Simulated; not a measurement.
# S8Mn2Yb4, LDA: a self-consistent calculation at fixed positions

Program: an electronic-structure code (development build), plane waves with its own PAW datasets. The cell is strained, with displaced atoms. It was generated, and needn't be a real material.

## Input

Lengths are in Å, energies in eV and positions fractional. Keys for the starting density, mixing and convergence are left out.

```yaml
crystal:
  lattice:
    - [0.008276, 5.497872, 5.499108]
    - [5.513616, 0.027246, 5.480138]
    - [5.565373, 5.530659, -0.024511]
  atoms:
    - { symbol: S, position: [0.365748, 0.426466, 0.376003] }
    - { symbol: S, position: [0.386508, 0.853002, 0.874393] }
    - { symbol: S, position: [0.35907, 0.378546, 0.855583] }
    - { symbol: S, position: [0.916968, 0.360125, 0.841785] }
    - { symbol: S, position: [0.880786, 0.383097, 0.351942] }
    - { symbol: S, position: [0.849213, 0.880932, 0.899827] }
    - { symbol: S, position: [0.379864, 0.913782, 0.348141] }
    - { symbol: S, position: [0.888366, 0.899538, 0.359638] }
    - { symbol: Mn, position: [0.985438, 0.00065, 0.009443] }
    - { symbol: Mn, position: [0.2576, 0.285071, 0.210826] }
    - { symbol: Yb, position: [0.614537, 0.597347, 0.608506] }
    - { symbol: Yb, position: [0.121682, 0.669683, 0.573115] }
    - { symbol: Yb, position: [0.614177, 0.624116, 0.131491] }
    - { symbol: Yb, position: [0.626552, 0.096845, 0.603966] }
kpoints:
  mp_grid: { grid: [3, 3, 3], shift: [0.0, 0.0, 0.0] }
magnetization:
  spin_polarized: false
scf:
  occupations: { method: gaussian, width: 0.0179 }
  lower_state_search: "off"
hamiltonian:
  pseudopotentials: { kind: paw }
  xc: lda
basis:
  ecutwfc: 420
```

## Result

- Free energy: -68894.4314 eV per cell, -4921.0308 eV per atom (its zero depends on the PAW datasets)
- Energy extrapolated to zero smearing: -68894.4294 eV per cell
- Valence electrons: 174
- k-points at the start of the run: 14
- Spin: not polarised

Electrons near each atom are the smooth valence density's integral over a sphere (radii in Å: S 1.32, Mn 1.40, Yb 1.40). The spheres may overlap, only waves up to 11 Å⁻¹ are summed, and the values aren't ionic charges.

| Atom | Electrons |
|---|---|
| S 1 | 5.44 |
| S 2 | 5.28 |
| S 3 | 5.31 |
| S 4 | 5.21 |
| S 5 | 5.31 |
| S 6 | 5.26 |
| S 7 | 5.29 |
| S 8 | 5.49 |
| Mn 9 | 14.36 |
| Mn 10 | 14.21 |
| Yb 11 | 22.05 |
| Yb 12 | 22.21 |
| Yb 13 | 22.16 |
| Yb 14 | 22.11 |

Long-wave Fourier components of the smooth valence density, as its integral over the cell times exp(-iG·r), in electrons:

| h k l | d, Å | Re | Im |
|---|---|---|---|
| 0 0 1 | 6.407 | -20.9 | 5.56 |
| 1 1 1 | 6.369 | -17.5 | -19.0 |
| 1 0 0 | 6.357 | -18.3 | 15.3 |
| 0 1 0 | 6.328 | -15.0 | 20.8 |
| 0 1 1 | 5.535 | 3.69 | -1.45 |
| 1 1 0 | 5.502 | 8.04 | 4.15 |
| 1 0 1 | 5.500 | -0.71 | -2.84 |
| 1 1 2 | 3.923 | 22.0 | 12.3 |
| 1 0 -1 | 3.917 | 22.9 | -0.68 |
| 0 1 -1 | 3.892 | 18.9 | -13.3 |
| 2 1 1 | 3.888 | 23.6 | -2.04 |
| 1 2 1 | 3.887 | 27.7 | -20.1 |
| 1 -1 0 | 3.881 | 24.2 | 4.37 |
| 0 1 2 | 3.352 | 30.2 | 38.0 |

This state isn't known to be the ground state.
